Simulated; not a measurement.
# I6Cs2Sn, PBE: a self-consistent calculation at fixed positions

Program: an electronic-structure code (development build), plane waves with its own PAW datasets. The cell is strained, with displaced atoms. It was generated, and needn't be a real material.

## Input

Lengths are in Å, energies in eV and positions fractional. Keys for the starting density, mixing and convergence are left out.

```yaml
crystal:
  lattice:
    - [0.05807, 5.971322, 6.095157]
    - [5.747492, 0.052765, 6.100461]
    - [5.568578, 5.797713, 0.231679]
  atoms:
    - { symbol: I, position: [0.731113, 0.290822, 0.225577] }
    - { symbol: I, position: [0.266398, 0.755797, 0.219604] }
    - { symbol: I, position: [0.244324, 0.786824, 0.725835] }
    - { symbol: I, position: [0.726666, 0.241957, 0.778684] }
    - { symbol: I, position: [0.242529, 0.276801, 0.710483] }
    - { symbol: I, position: [0.793942, 0.724227, 0.248026] }
    - { symbol: Cs, position: [0.206151, 0.279268, 0.244802] }
    - { symbol: Cs, position: [0.726835, 0.748232, 0.756548] }
    - { symbol: Sn, position: [0.004768, 0.004939, 0.022568] }
kpoints:
  mp_grid: { grid: [3, 3, 3], shift: [0.5, 0.5, 0.5] }
magnetization:
  spin_polarized: false
scf:
  occupations: { method: fermi_dirac }
  lower_state_search: "off"
hamiltonian:
  pseudopotentials: { kind: paw }
  xc: pbe
basis:
  ecutwfc: 420
```

## Result

- Free energy: -62450.8579 eV per cell, -6938.9842 eV per atom (its zero depends on the PAW datasets)
- Energy extrapolated to zero smearing: -62450.8300 eV per cell
- Valence electrons: 134
- k-points at the start of the run: 14
- Spin: not polarised

Electrons near each atom are the smooth valence density's integral over a sphere (radii in Å: I 1.40, Cs 1.40, Sn 1.40). The spheres may overlap, only waves up to 11 Å⁻¹ are summed, and the values aren't ionic charges.

| Atom | Electrons |
|---|---|
| I 1 | 15.10 |
| I 2 | 15.12 |
| I 3 | 15.09 |
| I 4 | 15.07 |
| I 5 | 15.08 |
| I 6 | 15.10 |
| Cs 7 | 6.69 |
| Cs 8 | 6.68 |
| Sn 9 | 12.08 |

Long-wave Fourier components of the smooth valence density, as its integral over the cell times exp(-iG·r), in electrons:

| h k l | d, Å | Re | Im |
|---|---|---|---|
| 1 1 1 | 6.841 | 16.8 | -2.24 |
| 0 1 0 | 6.772 | 6.79 | -0.22 |
| 1 0 0 | 6.754 | 12.9 | -0.90 |
| 0 0 1 | 6.494 | 14.5 | -1.93 |
| 1 1 0 | 5.975 | 27.4 | -2.90 |
| 1 0 1 | 5.854 | 26.3 | 1.66 |
| 0 1 1 | 5.625 | 27.2 | 5.78 |
| 2 1 1 | 4.265 | -5.39 | 3.56 |
| 1 2 1 | 4.183 | -5.25 | 5.32 |
| 0 1 -1 | 4.102 | -6.08 | -6.16 |
| 1 -1 0 | 4.102 | -6.45 | -8.22 |
| 1 0 -1 | 4.013 | -6.45 | 11.4 |
| 1 1 2 | 4.011 | -6.52 | -3.24 |
| 2 2 1 | 3.650 | 4.00 | -2.67 |

This state isn't known to be the ground state.
